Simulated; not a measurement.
# Ir6Sn5B2, PBE: a self-consistent calculation at fixed positions

Program: an electronic-structure code (development build), plane waves with its own PAW datasets. The cell is strained, with displaced atoms. It was generated, and needn't be a real material.

## Input

Lengths are in Å, energies in eV and positions fractional. Keys for the starting density, mixing and convergence are left out.

```yaml
crystal:
  lattice:
    - [6.735629, 0.009245, 0.009704]
    - [-3.359808, 5.838799, 0.00589]
    - [0.008234, 0.010525, 5.709706]
  atoms:
    - { symbol: Ir, position: [0.255937, 0.998343, 0.281736] }
    - { symbol: Ir, position: [0.768439, 0.763791, 0.738886] }
    - { symbol: Ir, position: [0.017706, 0.253885, 0.243142] }
    - { symbol: Ir, position: [0.258184, 0.996821, 0.739133] }
    - { symbol: Ir, position: [0.735845, 0.755465, 0.252177] }
    - { symbol: Ir, position: [0.0071, 0.270768, 0.741858] }
    - { symbol: Sn, position: [0.339843, 0.672595, 0.482107] }
    - { symbol: Sn, position: [0.674182, 0.343604, 0.510742] }
    - { symbol: Sn, position: [0.014668, 0.5971, 0.029446] }
    - { symbol: Sn, position: [0.60281, 0.980307, 0.993487] }
    - { symbol: Sn, position: [0.402945, 0.403402, 0.004392] }
    - { symbol: B, position: [0.007874, 0.026692, 0.002405] }
    - { symbol: B, position: [0.985007, 0.982307, 0.483933] }
kpoints:
  mp_grid: { grid: [3, 3, 3], shift: [0.5, 0.5, 0.5] }
magnetization:
  spin_polarized: false
scf:
  occupations: { method: fermi_dirac }
  lower_state_search: "off"
hamiltonian:
  pseudopotentials: { kind: paw }
  xc: pbe
basis:
  ecutwfc: 420
```

## Result

- Free energy: -102047.1223 eV per cell, -7849.7786 eV per atom (its zero depends on the PAW datasets)
- Energy extrapolated to zero smearing: -102047.0720 eV per cell
- Valence electrons: 178
- k-points at the start of the run: 14
- Spin: not polarised

Electrons near each atom are the smooth valence density's integral over a sphere (radii in Å: Ir 1.40, Sn 1.40, B 1.15). The spheres may overlap, only waves up to 11 Å⁻¹ are summed, and the values aren't ionic charges.

| Atom | Electrons |
|---|---|
| Ir 1 | 16.14 |
| Ir 2 | 16.17 |
| Ir 3 | 16.30 |
| Ir 4 | 16.04 |
| Ir 5 | 16.23 |
| Ir 6 | 16.06 |
| Sn 7 | 12.24 |
| Sn 8 | 12.16 |
| Sn 9 | 12.34 |
| Sn 10 | 12.41 |
| Sn 11 | 12.36 |
| B 12 | 3.17 |
| B 13 | 3.32 |

Long-wave Fourier components of the smooth valence density, as its integral over the cell times exp(-iG·r), in electrons:

| h k l | d, Å | Re | Im |
|---|---|---|---|
| 0 1 0 | 5.843 | 13.8 | 2.47 |
| 1 0 0 | 5.843 | 14.0 | -2.53 |
| 1 -1 0 | 5.829 | 13.7 | 3.88 |
| 0 0 1 | 5.710 | 6.30 | -2.54 |
| 1 0 1 | 4.092 | 0.84 | 1.50 |
| 0 1 1 | 4.091 | 2.77 | 0.74 |
| 1 -1 1 | 4.080 | 5.83 | 4.35 |
| 1 -1 -1 | 4.077 | 0.82 | 7.17 |
| 0 1 -1 | 4.076 | -1.81 | -2.49 |
| 1 0 -1 | 4.075 | 6.22 | 0.32 |
| 1 1 0 | 3.376 | -16.7 | -25.4 |
| 1 -2 0 | 3.368 | -9.40 | -24.3 |
| 2 -1 0 | 3.368 | -14.2 | 27.8 |
| 0 2 0 | 2.922 | -10.7 | 8.54 |

This state isn't known to be the ground state.
